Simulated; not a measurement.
# H4PtEu2, PBE: a self-consistent calculation at fixed positions

Program: an electronic-structure code (development build), plane waves with its own PAW datasets. The cell is a known structure type with other elements put in, then strained and with its atoms displaced. It was generated, and needn't be a real material.

## Input

Lengths are in Å, energies in eV and positions fractional. Keys for the starting density, mixing and convergence are left out.

```yaml
crystal:
  lattice:
    - [-2.906145, 2.861512, 3.690785]
    - [2.93681, -2.922754, 3.762013]
    - [2.910948, 2.927558, -3.738247]
  atoms:
    - { symbol: H, position: [0.247227, 0.209918, 0.456463] }
    - { symbol: H, position: [0.191123, 0.750022, 0.957036] }
    - { symbol: H, position: [0.790182, 0.782853, 0.558476] }
    - { symbol: H, position: [0.776845, 0.231075, 0.022178] }
    - { symbol: Pt, position: [0.996163, 0.986588, 0.991151] }
    - { symbol: Eu, position: [0.736541, 0.245796, 0.492316] }
    - { symbol: Eu, position: [0.264519, 0.72966, 0.513305] }
kpoints:
  mp_grid: { grid: [4, 4, 5], shift: [0.0, 0.0, 0.0] }
magnetization:
  spin_polarized: false
scf:
  occupations: { method: fermi_dirac }
  lower_state_search: "off"
hamiltonian:
  pseudopotentials: { kind: paw }
  xc: pbe
basis:
  ecutwfc: 420
```

## Result

- Free energy: -30108.4486 eV per cell, -4301.2069 eV per atom (its zero depends on the PAW datasets)
- Energy extrapolated to zero smearing: -30107.5319 eV per cell
- Valence electrons: 56
- k-points at the start of the run: 42
- Spin: not polarised

Electrons near each atom are the smooth valence density's integral over a sphere (radii in Å: H 0.66, Pt 1.40, Eu 1.40). The spheres may overlap, only waves up to 11 Å⁻¹ are summed, and the values aren't ionic charges.

| Atom | Electrons |
|---|---|
| H 1 | 0.60 |
| H 2 | 0.64 |
| H 3 | 0.63 |
| H 4 | 0.60 |
| Pt 5 | 16.98 |
| Eu 6 | 14.66 |
| Eu 7 | 14.66 |

Long-wave Fourier components of the smooth valence density, as its integral over the cell times exp(-iG·r), in electrons:

| h k l | d, Å | Re | Im |
|---|---|---|---|
| 0 1 0 | 4.619 | 13.5 | 1.11 |
| 0 1 -1 | 4.608 | 17.9 | 0.70 |
| 1 0 -1 | 4.582 | 15.3 | -0.45 |
| 1 0 0 | 4.535 | 12.7 | 0.37 |
| 0 0 1 | 4.117 | -10.2 | 1.38 |
| 1 -1 0 | 4.110 | -9.95 | 0.78 |
| 1 1 -1 | 3.726 | -6.76 | -1.34 |
| 1 -1 -1 | 2.924 | 26.9 | -2.28 |
| 1 -1 1 | 2.894 | 26.4 | -1.72 |
| 0 2 -1 | 2.785 | 27.6 | 4.23 |
| 1 1 -2 | 2.771 | 27.8 | 1.97 |
| 1 1 0 | 2.755 | 27.7 | 2.72 |
| 2 0 -1 | 2.737 | 27.5 | -0.29 |
| 1 -2 0 | 2.473 | 11.5 | -1.78 |

This state isn't known to be the ground state.
